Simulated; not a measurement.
# Ni2Hg6, PBEsol: a self-consistent calculation at fixed positions

Program: an electronic-structure code (development build), plane waves with its own PAW datasets. The cell is a known structure type with other elements put in, then strained and with its atoms displaced. It was generated, and needn't be a real material.

## Input

Lengths are in Å, energies in eV and positions fractional. Keys for the starting density, mixing and convergence are left out.

```yaml
crystal:
  lattice:
    - [5.876109, -0.005026, 0.001822]
    - [-0.005026, 5.632254, 0.127507]
    - [0.001822, 0.127507, 5.966415]
  atoms:
    - { symbol: Ni, position: [0.996541, 0.970502, 0.022682] }
    - { symbol: Ni, position: [0.499525, 0.464715, 0.532343] }
    - { symbol: Hg, position: [0.217294, 0.911266, 0.583778] }
    - { symbol: Hg, position: [0.49097, 0.752919, 0.991493] }
    - { symbol: Hg, position: [0.704042, 0.038849, 0.482915] }
    - { symbol: Hg, position: [0.506834, 0.219413, 0.001636] }
    - { symbol: Hg, position: [0.965266, 0.521388, 0.744938] }
    - { symbol: Hg, position: [0.02765, 0.496824, 0.298265] }
kpoints:
  mp_grid: { grid: [3, 3, 3], shift: [0.5, 0.0, 0.5] }
magnetization:
  spin_polarized: false
scf:
  occupations: { method: fermi_dirac }
  lower_state_search: "off"
hamiltonian:
  pseudopotentials: { kind: paw }
  xc: pbesol
basis:
  ecutwfc: 420
```

## Result

- Free energy: -93613.2034 eV per cell, -11701.6504 eV per atom (its zero depends on the PAW datasets)
- Energy extrapolated to zero smearing: -93613.0958 eV per cell
- Valence electrons: 156
- k-points at the start of the run: 14
- Spin: not polarised

Electrons near each atom are the smooth valence density's integral over a sphere (radii in Å: Ni 1.38, Hg 1.40). The spheres may overlap, only waves up to 11 Å⁻¹ are summed, and the values aren't ionic charges.

| Atom | Electrons |
|---|---|
| Ni 1 | 16.96 |
| Ni 2 | 17.03 |
| Hg 3 | 18.52 |
| Hg 4 | 18.53 |
| Hg 5 | 18.48 |
| Hg 6 | 18.52 |
| Hg 7 | 18.53 |
| Hg 8 | 18.50 |

Long-wave Fourier components of the smooth valence density, as its integral over the cell times exp(-iG·r), in electrons:

| h k l | d, Å | Re | Im |
|---|---|---|---|
| 0 0 1 | 5.962 | -3.18 | 9.47 |
| 1 0 0 | 5.876 | -2.04 | 0.49 |
| 0 1 0 | 5.628 | 0.76 | 6.63 |
| 1 0 1 | 4.186 | -0.50 | -4.16 |
| 0 1 1 | 4.186 | 5.02 | 2.32 |
| 1 0 -1 | 4.184 | -7.29 | 2.54 |
| 1 -1 0 | 4.068 | -17.0 | -8.97 |
| 1 1 0 | 4.061 | 7.72 | 11.7 |
| 0 1 -1 | 4.006 | 18.4 | 3.89 |
| 1 -1 -1 | 3.410 | -2.90 | 0.62 |
| 1 1 1 | 3.408 | 5.83 | -0.96 |
| 1 -1 1 | 3.312 | 25.5 | -0.99 |
| 1 1 -1 | 3.307 | -14.4 | -10.8 |
| 0 0 2 | 2.981 | 45.9 | -9.95 |

This state isn't known to be the ground state.
